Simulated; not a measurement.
# CuCd2P2O8, PBE: a self-consistent calculation at fixed positions

Program: an electronic-structure code (development build), plane waves with its own PAW datasets. The cell is a slab in vacuum. It was generated, and needn't be a real material.

## Input

Lengths are in Å, energies in eV and positions fractional. Keys for the starting density, mixing and convergence are left out.

```yaml
crystal:
  lattice:
    - [4.870529, 0.0, 0.0]
    - [2.00531, 5.338915, 0.0]
    - [0.0, 0.0, 18.006552]
  atoms:
    - { symbol: Cu, position: [0.008405, 0.024685, 0.035811] }
    - { symbol: Cd, position: [0.279257, 0.426921, 0.137451] }
    - { symbol: Cd, position: [0.701127, 0.982519, 0.273994] }
    - { symbol: P, position: [0.367662, 0.57834, 0.331839] }
    - { symbol: P, position: [0.642662, 0.769139, 0.105757] }
    - { symbol: O, position: [0.761889, 0.534019, 0.147643] }
    - { symbol: O, position: [0.183476, 0.834325, 0.279279] }
    - { symbol: O, position: [0.311033, 0.740337, 0.088401] }
    - { symbol: O, position: [0.654972, 0.618892, 0.333894] }
    - { symbol: O, position: [0.204091, 0.273829, 0.025164] }
    - { symbol: O, position: [0.774006, 0.799925, 0.038034] }
    - { symbol: O, position: [0.32469, 0.408554, 0.274281] }
    - { symbol: O, position: [0.558424, 0.052031, 0.156836] }
kpoints:
  mp_grid: { grid: [4, 4, 1], shift: [0.0, 0.5, 0.0] }
magnetization:
  spin_polarized: false
scf:
  occupations: { method: fermi_dirac }
  lower_state_search: "off"
hamiltonian:
  pseudopotentials: { kind: paw }
  xc: pbe
basis:
  ecutwfc: 420
```

## Result

- Free energy: -29178.1053 eV per cell, -2244.4696 eV per atom (its zero depends on the PAW datasets)
- Energy extrapolated to zero smearing: -29177.9448 eV per cell
- Valence electrons: 117
- k-points at the start of the run: 8
- Spin: not polarised

Electrons near each atom are the smooth valence density's integral over a sphere (radii in Å: Cu 1.40, Cd 1.40, P 1.39, O 0.95). The spheres may overlap, only waves up to 11 Å⁻¹ are summed, and the values aren't ionic charges.

| Atom | Electrons |
|---|---|
| Cu 1 | 18.41 |
| Cd 2 | 18.76 |
| Cd 3 | 18.53 |
| P 4 | 8.05 |
| P 5 | 9.22 |
| O 6 | 5.91 |
| O 7 | 5.65 |
| O 8 | 5.75 |
| O 9 | 5.82 |
| O 10 | 5.37 |
| O 11 | 5.99 |
| O 12 | 5.86 |
| O 13 | 5.69 |

Long-wave Fourier components of the smooth valence density, as the integral over the cell of the density times exp(-iG·r), in electrons:

| h k l | d, Å | Re | Im |
|---|---|---|---|
| 0 0 1 | 18.007 | 48.2 | -77.9 |
| 0 0 2 | 9.003 | -10.3 | -33.2 |
| 0 0 3 | 6.002 | 17.4 | -12.4 |
| 0 1 0 | 5.339 | 10.3 | 6.75 |
| 0 1 1 | 5.119 | 14.5 | -5.65 |
| 0 1 -1 | 5.119 | 1.48 | -2.80 |
| 0 1 2 | 4.592 | 0.27 | 1.94 |
| 0 1 -2 | 4.592 | 12.8 | -9.98 |
| 1 0 0 | 4.559 | -2.67 | -4.11 |
| 0 0 4 | 4.502 | 5.84 | -37.2 |
| 1 0 1 | 4.420 | 14.3 | 2.06 |
| 1 0 -1 | 4.420 | 13.3 | -24.6 |
| 1 1 0 | 4.292 | -1.38 | 23.8 |
| 1 1 1 | 4.175 | 24.9 | 9.20 |

This state isn't known to be the ground state.
